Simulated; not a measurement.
# Te4In2Cd2, PBE: a self-consistent calculation at fixed positions

Program: an electronic-structure code (development build), plane waves with its own PAW datasets. The cell is a known structure type with other elements put in, at an estimated volume. It was generated, and needn't be a real material.

## Input

Lengths are in Å, energies in eV and positions fractional. Keys for the starting density, mixing and convergence are left out.

```yaml
crystal:
  lattice:
    - [0.0, 6.47495, 0.0]
    - [6.47495, 0.0, 0.0]
    - [3.237475, 3.237475, -6.347594]
  atoms:
    - { symbol: Te, position: [0.375, 0.375, 0.75] }
    - { symbol: Te, position: [0.625, 0.125, 0.25] }
    - { symbol: Te, position: [0.875, 0.875, 0.75] }
    - { symbol: Te, position: [0.125, 0.625, 0.25] }
    - { symbol: In, position: [0.5, 0.5, 0.0] }
    - { symbol: In, position: [0.25, 0.75, 0.5] }
    - { symbol: Cd, position: [0.0, 0.0, 0.0] }
    - { symbol: Cd, position: [0.75, 0.25, 0.5] }
kpoints:
  mp_grid: { grid: [3, 3, 3], shift: [0.0, 0.0, 0.5] }
magnetization:
  spin_polarized: false
scf:
  occupations: { method: fermi_dirac }
  lower_state_search: "off"
hamiltonian:
  pseudopotentials: { kind: paw }
  xc: pbe
basis:
  ecutwfc: 420
```

## Result

- Free energy: -55625.4321 eV per cell, -6953.1790 eV per atom (its zero depends on the PAW datasets)
- Energy extrapolated to zero smearing: -55625.3613 eV per cell
- Valence electrons: 130
- k-points at the start of the run: 6
- Spin: not polarised

Electrons near each atom are the smooth valence density's integral over a sphere (radii in Å: Te 1.40, In 1.40, Cd 1.40). The spheres may overlap, only waves up to 11 Å⁻¹ are summed, and the values aren't ionic charges.

| Atom | Electrons |
|---|---|
| Te 1 | 14.21 |
| Te 2 | 14.21 |
| Te 3 | 14.21 |
| Te 4 | 14.21 |
| In 5 | 11.55 |
| In 6 | 11.55 |
| Cd 7 | 18.79 |
| Cd 8 | 18.79 |

Long-wave Fourier components of the smooth valence density, as its integral over the cell times exp(-iG·r), in electrons:

| h k l | d, Å | Re | Im |
|---|---|---|---|
| 0 1 0 | 5.768 | 6.77 | -6.77 |
| 0 1 1 | 5.768 | 6.77 | 6.77 |
| 1 0 0 | 5.768 | 6.77 | 6.77 |
| 1 0 1 | 5.768 | 6.77 | -6.77 |
| 1 1 0 | 3.713 | 48.1 | 44.3 |
| 1 1 2 | 3.713 | 48.1 | -44.3 |
| 1 -1 1 | 3.713 | 48.1 | 44.3 |
| 1 -1 -1 | 3.713 | 48.1 | -44.3 |
| 0 1 2 | 3.542 | 6.24 | -6.24 |
| 0 1 -1 | 3.542 | 6.24 | 6.24 |
| 1 0 2 | 3.542 | 6.24 | 6.24 |
| 1 0 -1 | 3.542 | 6.24 | -6.24 |
| 0 2 1 | 3.237 | 4.28 | 0.00 |
| 2 0 1 | 3.237 | 4.28 | 0.00 |

This state isn't known to be the ground state.
